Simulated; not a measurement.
# Ir2Cs4F12, a composed functional: a self-consistent calculation at fixed positions

Program: an electronic-structure code (development build), plane waves with its own PAW datasets. The cell is strained, with displaced atoms. It was generated, and needn't be a real material.

## Input

Lengths are in Å, energies in eV and positions fractional. Keys for the starting density, mixing and convergence are left out.

```yaml
crystal:
  lattice:
    - [6.237127, 0.083252, 0.059953]
    - [-3.046465, 5.365441, 0.05952]
    - [0.096207, 0.165833, 10.055553]
  atoms:
    - { symbol: Ir, position: [0.018596, 0.004924, 0.248446] }
    - { symbol: Ir, position: [0.990149, 0.990893, 0.756612] }
    - { symbol: Cs, position: [0.680667, 0.335756, 0.11839] }
    - { symbol: Cs, position: [0.678483, 0.372405, 0.597784] }
    - { symbol: Cs, position: [0.352061, 0.661687, 0.395687] }
    - { symbol: Cs, position: [0.300035, 0.642792, 0.892568] }
    - { symbol: F, position: [0.15384, 0.313182, 0.148121] }
    - { symbol: F, position: [0.123868, 0.27169, 0.658286] }
    - { symbol: F, position: [0.734899, 0.855097, 0.126632] }
    - { symbol: F, position: [0.733251, 0.865951, 0.654274] }
    - { symbol: F, position: [0.148976, 0.81832, 0.139741] }
    - { symbol: F, position: [0.190827, 0.889574, 0.644724] }
    - { symbol: F, position: [0.296823, 0.121272, 0.350029] }
    - { symbol: F, position: [0.306623, 0.144147, 0.845626] }
    - { symbol: F, position: [0.856321, 0.704766, 0.360696] }
    - { symbol: F, position: [0.86634, 0.702398, 0.85906] }
    - { symbol: F, position: [0.842648, 0.145498, 0.364912] }
    - { symbol: F, position: [0.858853, 0.142608, 0.861313] }
kpoints:
  mp_grid: { grid: [4, 4, 2], shift: [0.0, 0.5, 0.5] }
magnetization:
  spin_polarized: false
scf:
  occupations: { method: gaussian, width: 0.0106 }
  lower_state_search: "off"
hamiltonian:
  pseudopotentials: { kind: paw }
  xc: { exchange: r2scan, correlation: pbesol }
basis:
  ecutwfc: 500
```

## Result

- Free energy: -56450.6825 eV per cell, -3136.1490 eV per atom (its zero depends on the PAW datasets)
- Energy extrapolated to zero smearing: -56450.6797 eV per cell
- Valence electrons: 154
- k-points at the start of the run: 16
- Spin: not polarised

Electrons near each atom are the smooth valence density's integral over a sphere (radii in Å: Ir 1.40, Cs 1.40, F 0.96). The spheres may overlap, only waves up to 11 Å⁻¹ are summed, and the values aren't ionic charges.

| Atom | Electrons |
|---|---|
| Ir 1 | 16.39 |
| Ir 2 | 17.44 |
| Cs 3 | 6.70 |
| Cs 4 | 6.70 |
| Cs 5 | 6.69 |
| Cs 6 | 6.70 |
| F 7 | 6.77 |
| F 8 | 6.86 |
| F 9 | 6.73 |
| F 10 | 6.88 |
| F 11 | 6.73 |
| F 12 | 6.76 |
| F 13 | 6.80 |
| F 14 | 6.76 |
| F 15 | 6.76 |
| F 16 | 6.81 |
| F 17 | 6.72 |
| F 18 | 6.82 |

Long-wave Fourier components of the smooth valence density, as its integral over the cell times exp(-iG·r), in electrons:

| h k l | d, Å | Re | Im |
|---|---|---|---|
| 0 0 1 | 10.050 | 1.26 | 0.61 |
| 1 0 0 | 5.463 | 42.3 | -0.63 |
| 0 1 0 | 5.404 | 39.3 | 0.96 |
| 1 -1 0 | 5.340 | 37.8 | -2.83 |
| 0 0 2 | 5.025 | -40.1 | 1.31 |
| 1 0 1 | 4.867 | 1.98 | 0.38 |
| 0 1 1 | 4.825 | -1.00 | 3.86 |
| 1 0 -1 | 4.735 | 4.20 | -1.96 |
| 1 -1 -1 | 4.716 | 1.02 | -0.89 |
| 1 -1 1 | 4.715 | -1.65 | 3.98 |
| 0 1 -1 | 4.696 | -1.41 | -1.42 |
| 1 0 2 | 3.760 | -30.0 | 4.16 |
| 0 1 2 | 3.741 | -30.1 | 3.70 |
| 1 -1 -2 | 3.660 | -30.3 | 2.37 |

This state isn't known to be the ground state.
